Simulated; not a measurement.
# H6Cs2Be2, a composed functional: a self-consistent calculation at fixed positions

Program: an electronic-structure code (development build), plane waves with its own PAW datasets. The cell is strained, with displaced atoms. It was generated, and needn't be a real material.

## Input

Lengths are in Å, energies in eV and positions fractional. Keys for the starting density, mixing and convergence are left out.

```yaml
crystal:
  lattice:
    - [5.099512, 0.021559, -0.004847]
    - [0.025108, 5.932807, 0.017115]
    - [-2.428697, 0.011279, 7.457354]
  atoms:
    - { symbol: H, position: [0.932744, 0.256271, 0.637839] }
    - { symbol: H, position: [0.097367, 0.752686, 0.353997] }
    - { symbol: Cs, position: [0.179569, 0.766629, 0.759542] }
    - { symbol: Cs, position: [0.833583, 0.25528, 0.226761] }
    - { symbol: H, position: [0.696969, 0.428925, 0.832843] }
    - { symbol: H, position: [0.336433, 0.956427, 0.161959] }
    - { symbol: H, position: [0.271206, 0.536645, 0.159265] }
    - { symbol: H, position: [0.660847, 0.07658, 0.811025] }
    - { symbol: Be, position: [0.804028, 0.257201, 0.787263] }
    - { symbol: Be, position: [0.2678, 0.759482, 0.213222] }
kpoints:
  mp_grid: { grid: [4, 3, 3], shift: [0.5, 0.5, 0.5] }
magnetization:
  spin_polarized: false
scf:
  occupations: { method: fermi_dirac }
  lower_state_search: "off"
hamiltonian:
  pseudopotentials: { kind: paw }
  xc:
    exchange: { pbe: { weight: 1.0, kappa: 1.189, mu: 0.2372 } }
    correlation: pbesol
basis:
  ecutwfc: 420
```

## Result

- Free energy: -11697.3588 eV per cell, -1169.7359 eV per atom (its zero depends on the PAW datasets)
- Energy extrapolated to zero smearing: -11697.3588 eV per cell
- Valence electrons: 28
- k-points at the start of the run: 18
- Spin: not polarised

Electrons near each atom are the smooth valence density's integral over a sphere (radii in Å: H 0.66, Cs 1.40, Be 1.31). The spheres may overlap, only waves up to 11 Å⁻¹ are summed, and the values aren't ionic charges.

| Atom | Electrons |
|---|---|
| H 1 | 0.67 |
| H 2 | 0.66 |
| Cs 3 | 6.69 |
| Cs 4 | 6.69 |
| H 5 | 0.77 |
| H 6 | 0.74 |
| H 7 | 0.72 |
| H 8 | 0.73 |
| Be 9 | 2.39 |
| Be 10 | 2.18 |

Long-wave Fourier components of the smooth valence density, as its integral over the cell times exp(-iG·r), in electrons:

| h k l | d, Å | Re | Im |
|---|---|---|---|
| 0 0 1 | 7.455 | 2.91 | 0.19 |
| 0 1 0 | 5.933 | 0.42 | -0.45 |
| 1 0 0 | 4.847 | 5.76 | -0.46 |
| 1 0 -1 | 4.802 | -4.96 | 0.44 |
| 0 1 1 | 4.655 | -6.01 | 0.12 |
| 0 1 -1 | 4.629 | 5.67 | -1.13 |
| 1 1 0 | 3.772 | 11.1 | -1.12 |
| 1 1 -1 | 3.744 | 3.54 | -0.86 |
| 1 -1 0 | 3.736 | -11.9 | -0.10 |
| 0 0 2 | 3.728 | -12.4 | -1.00 |
| 1 -1 -1 | 3.722 | -4.75 | 0.01 |
| 1 0 1 | 3.586 | 0.63 | 0.10 |
| 1 0 -2 | 3.532 | -2.28 | 0.45 |
| 0 1 2 | 3.164 | -1.93 | 0.14 |

This state isn't known to be the ground state.
